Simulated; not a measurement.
# Al2, r2SCAN0: a self-consistent calculation at fixed positions

Program: an electronic-structure code (development build), plane waves with its own PAW datasets. The system is an isolated atom, molecule or cluster in a periodic box.

## Input

Lengths are in Å, energies in eV and positions fractional. Keys for the starting density, mixing and convergence are left out.

```yaml
crystal:
  lattice:
    - [10.82828, 0.0, 0.0]
    - [0.0, 11.643919, 0.0]
    - [0.0, 0.0, 11.498101]
  atoms:
    - { symbol: Al, position: [0.489415186, 0.427540184, 0.559567261], spin: 2.0 }
    - { symbol: Al, position: [0.510584814, 0.572459816, 0.440432739] }
kpoints:
  mp_grid: { grid: [1, 1, 1], shift: [0, 0, 0] }
magnetization:
  spin_polarized: true
scf:
  occupations: { method: fermi_dirac, width: 0.0256 }
hamiltonian:
  pseudopotentials: { kind: paw }
  xc: r2scan0
basis:
  ecutwfc: 500
```

## Result

- Free energy: -1074.5399 eV per cell, -537.2699 eV per atom (its zero depends on the PAW datasets)
- Valence electrons: 6
- k-points at the start of the run: 1
- Spin: collinear
- Total spin moment of the cell: about 2.0 μB

Electrons near each atom are the smooth valence density's integral over a sphere (radii in Å: Al 1.40). The spheres may overlap, only waves up to 11 Å⁻¹ are summed, and the values aren't ionic charges. The spin moments are the program's own, from other spheres that don't overlap.

| Atom | Electrons | Spin moment, μB |
|---|---|---|
| Al 1 | 1.82 | 0.12 |
| Al 2 | 1.82 | 0.12 |

Long-wave Fourier components of the smooth valence density, as its integral over the cell times exp(-iG·r), in electrons:

| h k l | d, Å | Re | Im |
|---|---|---|---|
| 0 1 0 | 11.644 | -4.85 | 0.00 |
| 0 0 1 | 11.498 | -4.98 | 0.00 |
| 1 0 0 | 10.828 | -5.19 | 0.00 |
| 0 1 1 | 8.181 | 4.66 | 0.00 |
| 0 1 -1 | 8.181 | 3.41 | 0.00 |
| 1 1 0 | 7.929 | 4.09 | 0.00 |
| 1 -1 0 | 7.929 | 4.31 | 0.00 |
| 1 0 1 | 7.883 | 4.40 | 0.00 |
| 1 0 -1 | 7.883 | 4.22 | 0.00 |
| 1 1 1 | 6.528 | -4.02 | 0.00 |
| 1 1 -1 | 6.528 | -2.78 | 0.00 |
| 1 -1 1 | 6.528 | -3.11 | 0.00 |
| 1 -1 -1 | 6.528 | -4.06 | 0.00 |
| 0 2 0 | 5.822 | 2.48 | 0.00 |

This state isn't known to be the ground state.
